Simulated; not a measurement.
# Ce2Bi2H, PBE: a self-consistent calculation at fixed positions

Program: an electronic-structure code (development build), plane waves with its own PAW datasets. The cell is a crystal's, with a point defect. It was generated, and needn't be a real material.

## Input

Lengths are in Å, energies in eV and positions fractional. Keys for the starting density, mixing and convergence are left out.

```yaml
crystal:
  lattice:
    - [-3.231421, -0.063426, 3.20634]
    - [3.271689, -0.015763, 3.246608]
    - [0.047663, 6.250872, -0.079188]
  atoms:
    - { symbol: Ce, position: [0.031117, 0.962517, 0.016197] }
    - { symbol: Ce, position: [0.481623, 0.589181, 0.503427] }
    - { symbol: Bi, position: [0.036211, 0.920042, 0.530534] }
    - { symbol: Bi, position: [0.513345, 0.519604, 0.949931] }
    - { symbol: H, position: [0.01448, 0.629656, 0.288113] }
kpoints:
  mp_grid: { grid: [4, 4, 3], shift: [0.0, 0.0, 0.5] }
magnetization:
  spin_polarized: false
scf:
  occupations: { method: fermi_dirac }
  lower_state_search: "off"
hamiltonian:
  pseudopotentials: { kind: paw }
  xc: pbe
basis:
  ecutwfc: 420
```

## Result

- Free energy: -37960.1509 eV per cell, -7592.0302 eV per atom (its zero depends on the PAW datasets)
- Energy extrapolated to zero smearing: -37959.9591 eV per cell
- Valence electrons: 55
- k-points at the start of the run: 26
- Spin: not polarised

Electrons near each atom are the smooth valence density's integral over a sphere (radii in Å: Ce 1.40, Bi 1.40, H 0.66). The spheres may overlap, only waves up to 11 Å⁻¹ are summed, and the values aren't ionic charges.

| Atom | Electrons |
|---|---|
| Ce 1 | 9.37 |
| Ce 2 | 9.60 |
| Bi 3 | 13.28 |
| Bi 4 | 13.11 |
| H 5 | 0.64 |

Long-wave Fourier components of the smooth valence density, as the integral over the cell of the density times exp(-iG·r), in electrons:

| h k l | d, Å | Re | Im |
|---|---|---|---|
| 0 0 1 | 6.249 | -0.63 | 4.76 |
| 0 1 0 | 4.609 | -0.95 | 13.4 |
| 1 0 0 | 4.551 | 0.42 | -4.04 |
| 1 0 -1 | 3.729 | -6.44 | 5.20 |
| 0 1 -1 | 3.722 | -5.56 | -3.87 |
| 0 1 1 | 3.697 | -6.86 | -6.98 |
| 1 0 1 | 3.630 | -6.46 | -0.23 |
| 1 -1 0 | 3.251 | 23.1 | -4.74 |
| 1 1 0 | 3.225 | 25.9 | -0.86 |
| 0 0 2 | 3.124 | 23.3 | 0.83 |
| 1 -1 -1 | 2.902 | 2.14 | -2.83 |
| 1 1 -1 | 2.896 | -0.37 | -5.35 |
| 1 -1 1 | 2.866 | 2.53 | 4.43 |
| 1 1 1 | 2.837 | 0.97 | 2.14 |

This state isn't known to be the ground state. Spin polarisation was switched off, and a magnetic state may lie much lower.
